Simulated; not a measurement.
# Te4Au2Cl2, a composed functional: a self-consistent calculation at fixed positions

Program: an electronic-structure code (development build), plane waves with its own PAW datasets. The cell is disordered. It was generated, and needn't be a real material.

## Input

Lengths are in Å, energies in eV and positions fractional. Keys for the starting density, mixing and convergence are left out.

```yaml
crystal:
  lattice:
    - [6.838775, 0.194723, 0.289961]
    - [-0.143373, 5.359748, -0.021859]
    - [-0.289923, 0.73074, 5.83943]
  atoms:
    - { symbol: Te, position: [0.54142, 0.930897, 0.899845] }
    - { symbol: Te, position: [0.774955, 0.420866, 0.964435] }
    - { symbol: Te, position: [0.204567, 0.332217, 0.773427] }
    - { symbol: Te, position: [0.459637, 0.589045, 0.364889] }
    - { symbol: Au, position: [0.733124, 0.05016, 0.416203] }
    - { symbol: Au, position: [0.109133, 0.800404, 0.035099] }
    - { symbol: Cl, position: [0.882707, 0.541434, 0.487063] }
    - { symbol: Cl, position: [0.140967, 0.924975, 0.497414] }
kpoints:
  mp_grid: { grid: [3, 4, 3], shift: [0.0, 0.0, 0.0] }
magnetization:
  spin_polarized: false
scf:
  occupations: { method: cold, width: 0.0447 }
  lower_state_search: "off"
hamiltonian:
  pseudopotentials: { kind: paw }
  xc: { exchange: pbe, correlation: pbe }
basis:
  ecutwfc: 420
```

## Result

- Free energy: -56374.6768 eV per cell, -7046.8346 eV per atom (its zero depends on the PAW datasets)
- Energy extrapolated to zero smearing: -56374.6769 eV per cell
- Valence electrons: 116
- k-points at the start of the run: 19
- Spin: not polarised

Electrons near each atom are the smooth valence density's integral over a sphere (radii in Å: Te 1.40, Au 1.40, Cl 1.28). The spheres may overlap, only waves up to 11 Å⁻¹ are summed, and the values aren't ionic charges.

| Atom | Electrons |
|---|---|
| Te 1 | 13.90 |
| Te 2 | 13.88 |
| Te 3 | 13.86 |
| Te 4 | 13.84 |
| Au 5 | 17.59 |
| Au 6 | 17.61 |
| Cl 7 | 6.16 |
| Cl 8 | 6.13 |

Long-wave Fourier components of the smooth valence density, as its integral over the cell times exp(-iG·r), in electrons:

| h k l | d, Å | Re | Im |
|---|---|---|---|
| 1 0 0 | 6.848 | -1.24 | 6.05 |
| 0 0 1 | 5.849 | 7.35 | 1.64 |
| 0 1 0 | 5.322 | 2.77 | 9.13 |
| 1 0 -1 | 4.456 | -3.98 | -10.8 |
| 1 0 1 | 4.439 | 16.7 | -3.63 |
| 1 1 0 | 4.206 | 7.62 | 4.02 |
| 1 -1 0 | 4.198 | -12.9 | 5.97 |
| 0 1 1 | 4.198 | 10.9 | 4.99 |
| 0 1 -1 | 3.718 | -15.8 | 8.52 |
| 1 -1 -1 | 3.581 | -14.4 | -21.2 |
| 1 1 1 | 3.577 | 1.72 | -36.2 |
| 2 0 0 | 3.424 | -11.0 | -18.0 |
| 1 1 -1 | 3.273 | -10.5 | 16.3 |
| 1 -1 1 | 3.262 | -15.1 | -20.9 |

This state isn't known to be the ground state.
